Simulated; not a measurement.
# Te4GaCu, PBE +U: a self-consistent calculation at fixed positions

Program: an electronic-structure code (development build), plane waves with its own PAW datasets. The cell is a known structure type with other elements put in, at an estimated volume. It was generated, and needn't be a real material.

## Input

Lengths are in Å, energies in eV and positions fractional. Keys for the starting density, mixing and convergence are left out.

```yaml
crystal:
  lattice:
    - [0.0, 5.610455, 0.0]
    - [5.610455, 0.0, 0.0]
    - [2.805228, 2.805228, -5.267648]
  atoms:
    - { symbol: Te, position: [0.63705, 0.62495, 0.24778] }
    - { symbol: Te, position: [0.37505, 0.88483, 0.75222] }
    - { symbol: Te, position: [0.11517, 0.12727, 0.24778] }
    - { symbol: Te, position: [0.87273, 0.36295, 0.75222] }
    - { symbol: Ga, position: [0.75, 0.25, 0.5] }
    - { symbol: Cu, position: [0.5, 0.5, 0.0] }
kpoints:
  mp_grid: { grid: [4, 4, 4], shift: [0.0, 0.0, 0.5] }
magnetization:
  spin_polarized: false
scf:
  occupations: { method: fermi_dirac }
  lower_state_search: "off"
hamiltonian:
  pseudopotentials: { kind: paw }
  xc: pbe
  hubbard:
    projectors: all-electron-ortho-atomic
    sites: [{ species: Cu, l: d, u_eff: 4.75 }]
basis:
  ecutwfc: 420
```

## Result

- Free energy: -38325.1477 eV per cell, -6387.5246 eV per atom (its zero depends on the PAW datasets)
- Energy extrapolated to zero smearing: -38325.0708 eV per cell
- Valence electrons: 96
- k-points at the start of the run: 12
- Spin: not polarised

Electrons near each atom are the smooth valence density's integral over a sphere (radii in Å: Te 1.40, Ga 1.40, Cu 1.40). The spheres may overlap, only waves up to 11 Å⁻¹ are summed, and the values aren't ionic charges.

| Atom | Electrons |
|---|---|
| Te 1 | 14.16 |
| Te 2 | 14.16 |
| Te 3 | 14.16 |
| Te 4 | 14.16 |
| Ga 5 | 12.92 |
| Cu 6 | 19.07 |

Eigenvalues of the Hubbard occupation matrices (for one spin):

- Cu 6 3d: 0.97 0.97 0.97 0.99 0.99

Long-wave Fourier components of the smooth valence density, as its integral over the cell times exp(-iG·r), in electrons:

| h k l | d, Å | Re | Im |
|---|---|---|---|
| 0 0 1 | 5.268 | 6.70 | 0.00 |
| 0 1 1 | 4.952 | -15.9 | 12.4 |
| 1 0 1 | 4.952 | -15.9 | -12.4 |
| 0 1 0 | 4.952 | -15.9 | -12.4 |
| 1 0 0 | 4.952 | -15.9 | 12.4 |
| 1 1 1 | 3.967 | 5.84 | 0.00 |
| 1 -1 0 | 3.967 | 5.84 | 0.00 |
| 1 1 0 | 3.169 | 24.3 | -39.1 |
| 1 1 2 | 3.169 | 24.3 | 39.1 |
| 1 -1 1 | 3.169 | 24.3 | -39.1 |
| 1 -1 -1 | 3.169 | 24.3 | 39.1 |
| 0 1 2 | 2.977 | -15.3 | -8.00 |
| 0 1 -1 | 2.977 | -15.3 | 8.00 |
| 1 0 2 | 2.977 | -15.3 | 8.00 |

This state isn't known to be the ground state.
